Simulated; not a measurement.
# MgCl2O2H4, PBE: a self-consistent calculation at fixed positions

Program: an electronic-structure code (development build), plane waves with its own PAW datasets. The cell is disordered. It was generated, and needn't be a real material.

## Input

Lengths are in Å, energies in eV and positions fractional. Keys for the starting density, mixing and convergence are left out.

```yaml
crystal:
  lattice:
    - [4.646246, 0.355547, 0.861929]
    - [-0.725235, 4.872782, -0.758363]
    - [-0.240295, -0.845481, 5.44721]
  atoms:
    - { symbol: Mg, position: [0.351814, 0.79836, 0.501031] }
    - { symbol: Cl, position: [0.910295, 0.849072, 0.135586] }
    - { symbol: Cl, position: [0.580552, 0.411355, 0.781053] }
    - { symbol: O, position: [0.0568, 0.279038, 0.529534] }
    - { symbol: O, position: [0.787704, 0.339111, 0.154619] }
    - { symbol: H, position: [0.865524, 0.041628, 0.798494] }
    - { symbol: H, position: [0.146234, 0.21147, 0.958539] }
    - { symbol: H, position: [0.447915, 0.248773, 0.361757] }
    - { symbol: H, position: [0.836107, 0.612355, 0.480972] }
kpoints:
  mp_grid: { grid: [4, 4, 4], shift: [0.0, 0.0, 0.0] }
magnetization:
  spin_polarized: false
scf:
  occupations: { method: fermi_dirac }
  lower_state_search: "off"
hamiltonian:
  pseudopotentials: { kind: paw }
  xc: pbe
basis:
  ecutwfc: 420
```

## Result

- Free energy: -5268.0551 eV per cell, -585.3395 eV per atom (its zero depends on the PAW datasets)
- Energy extrapolated to zero smearing: -5267.9619 eV per cell
- Valence electrons: 40
- k-points at the start of the run: 36
- Spin: not polarised

Electrons near each atom are the smooth valence density's integral over a sphere (radii in Å: Mg 1.40, Cl 1.28, O 0.95, H 0.66). The spheres may overlap, only waves up to 11 Å⁻¹ are summed, and the values aren't ionic charges.

| Atom | Electrons |
|---|---|
| Mg 1 | 8.38 |
| Cl 2 | 6.00 |
| Cl 3 | 6.01 |
| O 4 | 5.25 |
| O 5 | 5.24 |
| H 6 | 0.41 |
| H 7 | 0.38 |
| H 8 | 0.41 |
| H 9 | 0.43 |

Long-wave Fourier components of the smooth valence density, as its integral over the cell times exp(-iG·r), in electrons:

| h k l | d, Å | Re | Im |
|---|---|---|---|
| 0 0 1 | 5.247 | -6.26 | -1.89 |
| 0 1 0 | 4.755 | -2.49 | -1.80 |
| 1 0 0 | 4.692 | 2.01 | 2.55 |
| 0 1 -1 | 4.163 | -3.65 | -0.08 |
| 1 0 1 | 3.689 | 6.41 | 5.82 |
| 1 -1 0 | 3.451 | -3.52 | 0.03 |
| 1 -1 1 | 3.349 | 5.74 | -4.86 |
| 1 0 -1 | 3.333 | -0.80 | 16.2 |
| 1 1 0 | 3.239 | 8.38 | -8.63 |
| 0 1 1 | 3.110 | 0.50 | -5.71 |
| 1 1 -1 | 2.922 | 0.35 | 8.41 |
| 0 1 -2 | 2.637 | 4.37 | 5.26 |
| 0 0 2 | 2.623 | 6.36 | -5.78 |
| 1 1 1 | 2.615 | 1.07 | 8.95 |

This state isn't known to be the ground state.
